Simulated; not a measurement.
# Rb4Ga4H8, r2SCAN: a self-consistent calculation at fixed positions

Program: an electronic-structure code (development build), plane waves with its own PAW datasets. The cell is disordered. It was generated, and needn't be a real material.

## Input

Lengths are in Å, energies in eV and positions fractional. Keys for the starting density, mixing and convergence are left out.

```yaml
crystal:
  lattice:
    - [7.084968, -1.971154, -0.036263]
    - [-0.27084, 6.473418, -0.137729]
    - [0.035256, -0.154516, 7.207055]
  atoms:
    - { symbol: Rb, position: [0.893063, 0.376091, 0.445446] }
    - { symbol: Rb, position: [0.260118, 0.998264, 0.89494] }
    - { symbol: Rb, position: [0.390008, 0.655648, 0.261172] }
    - { symbol: Rb, position: [0.533973, 0.570898, 0.749391] }
    - { symbol: Ga, position: [0.074227, 0.976985, 0.477799] }
    - { symbol: Ga, position: [0.856721, 0.726631, 0.074083] }
    - { symbol: Ga, position: [0.446958, 0.121269, 0.488442] }
    - { symbol: Ga, position: [0.715756, 0.098031, 0.806946] }
    - { symbol: H, position: [0.637225, 0.87055, 0.019309] }
    - { symbol: H, position: [0.161542, 0.427598, 0.984633] }
    - { symbol: H, position: [0.169084, 0.561337, 0.698317] }
    - { symbol: H, position: [0.571512, 0.343075, 0.255656] }
    - { symbol: H, position: [0.593671, 0.041388, 0.126865] }
    - { symbol: H, position: [0.951203, 0.066789, 0.077399] }
    - { symbol: H, position: [0.120385, 0.261369, 0.698467] }
    - { symbol: H, position: [0.904387, 0.925453, 0.775523] }
kpoints:
  mp_grid: { grid: [3, 3, 3], shift: [0.5, 0.5, 0.5] }
magnetization:
  spin_polarized: false
scf:
  occupations: { method: fermi_dirac }
  lower_state_search: "off"
hamiltonian:
  pseudopotentials: { kind: paw }
  xc: r2scan
total_charge: 1
basis:
  ecutwfc: 500
```

## Result

- Free energy: -28396.2803 eV per cell, -1774.7675 eV per atom (its zero depends on the PAW datasets)
- Energy extrapolated to zero smearing: -28396.1721 eV per cell
- Valence electrons: 95
- k-points at the start of the run: 14
- Spin: not polarised

Electrons near each atom are the smooth valence density's integral over a sphere (radii in Å: Rb 1.40, Ga 1.40, H 0.66). The spheres may overlap, only waves up to 11 Å⁻¹ are summed, and the values aren't ionic charges.

| Atom | Electrons |
|---|---|
| Rb 1 | 7.49 |
| Rb 2 | 7.50 |
| Rb 3 | 7.47 |
| Rb 4 | 7.50 |
| Ga 5 | 11.65 |
| Ga 6 | 11.60 |
| Ga 7 | 11.73 |
| Ga 8 | 11.63 |
| H 9 | 0.58 |
| H 10 | 0.52 |
| H 11 | 0.53 |
| H 12 | 0.54 |
| H 13 | 0.51 |
| H 14 | 0.55 |
| H 15 | 0.51 |
| H 16 | 0.56 |

Long-wave Fourier components of the smooth valence density, as its integral over the cell times exp(-iG·r), in electrons:

| h k l | d, Å | Re | Im |
|---|---|---|---|
| 0 0 1 | 7.202 | -7.60 | 6.08 |
| 1 0 0 | 6.997 | -2.21 | 5.76 |
| 0 1 0 | 6.160 | 20.2 | 1.07 |
| 1 -1 0 | 5.548 | 2.82 | -11.7 |
| 1 0 -1 | 5.039 | 6.64 | 18.9 |
| 1 0 1 | 4.998 | -4.03 | 6.22 |
| 0 1 -1 | 4.785 | -16.5 | 7.77 |
| 0 1 1 | 4.584 | 4.23 | 26.3 |
| 1 -1 1 | 4.466 | 0.56 | 4.99 |
| 1 -1 -1 | 4.327 | 10.5 | 10.2 |
| 1 1 0 | 4.046 | 3.47 | 2.11 |
| 0 0 2 | 3.601 | 12.0 | 9.16 |
| 1 1 -1 | 3.579 | -3.89 | 3.20 |
| 2 -1 0 | 3.547 | 3.09 | -9.78 |

This state isn't known to be the ground state.
